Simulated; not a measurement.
# ReCo, r2SCAN +U: a self-consistent calculation at fixed positions

Program: an electronic-structure code (development build), plane waves with its own PAW datasets. The cell is a known structure type with other elements put in, at an estimated volume. It was generated, and needn't be a real material.

## Input

Lengths are in Å, energies in eV and positions fractional. Keys for the starting density, mixing and convergence are left out.

```yaml
crystal:
  lattice:
    - [2.909656, 0.0, 0.0]
    - [0.0, 2.909656, 0.0]
    - [0.0, 0.0, 2.909656]
  atoms:
    - { symbol: Re, position: [0.0, 0.0, 0.0] }
    - { symbol: Co, position: [0.5, 0.5, 0.5] }
kpoints:
  mp_grid: { grid: [6, 6, 6], shift: [0.5, 0.5, 0.5] }
magnetization:
  spin_polarized: false
scf:
  occupations: { method: fermi_dirac, width: 0.1325 }
  lower_state_search: "off"
hamiltonian:
  pseudopotentials: { kind: paw }
  xc: r2scan
  hubbard:
    projectors: atomic
    sites:
      - { species: Co, l: d, u: 2.91, j: 0.49 }
      - { species: Re, l: d, u: 2.84, j: 0.45 }
basis:
  ecutwfc: 500
```

## Result

- Free energy: -16007.1765 eV per cell, -8003.5883 eV per atom (its zero depends on the PAW datasets)
- Energy extrapolated to zero smearing: -16007.0957 eV per cell
- Valence electrons: 32
- k-points at the start of the run: 10
- Spin: not polarised

Electrons near each atom are the smooth valence density's integral over a sphere (radii in Å: Re 1.40, Co 1.39). The spheres may overlap, only waves up to 11 Å⁻¹ are summed, and the values aren't ionic charges.

| Atom | Electrons |
|---|---|
| Re 1 | 13.87 |
| Co 2 | 17.36 |

Eigenvalues of the Hubbard occupation matrices (for one spin):

- Re 1 5d: 0.68 0.68 0.74 0.74 0.74
- Co 2 3d: 0.80 0.80 0.80 0.87 0.87

Long-wave Fourier components of the smooth valence density, as its integral over the cell times exp(-iG·r), in electrons:

| h k l | d, Å | Re | Im |
|---|---|---|---|
| 0 0 1 | 2.910 | -4.50 | 0.00 |
| 0 1 0 | 2.910 | -4.50 | 0.00 |
| 1 0 0 | 2.910 | -4.50 | 0.00 |
| 0 1 1 | 2.057 | 14.6 | 0.00 |
| 0 1 -1 | 2.057 | 14.6 | 0.00 |
| 1 0 1 | 2.057 | 14.6 | 0.00 |
| 1 0 -1 | 2.057 | 14.6 | 0.00 |
| 1 1 0 | 2.057 | 14.6 | 0.00 |
| 1 -1 0 | 2.057 | 14.6 | 0.00 |
| 1 1 1 | 1.680 | -4.92 | 0.00 |
| 1 1 -1 | 1.680 | -4.92 | 0.00 |
| 1 -1 1 | 1.680 | -4.92 | 0.00 |
| 1 -1 -1 | 1.680 | -4.92 | 0.00 |
| 0 0 2 | 1.455 | 8.88 | 0.00 |

This state isn't known to be the ground state.
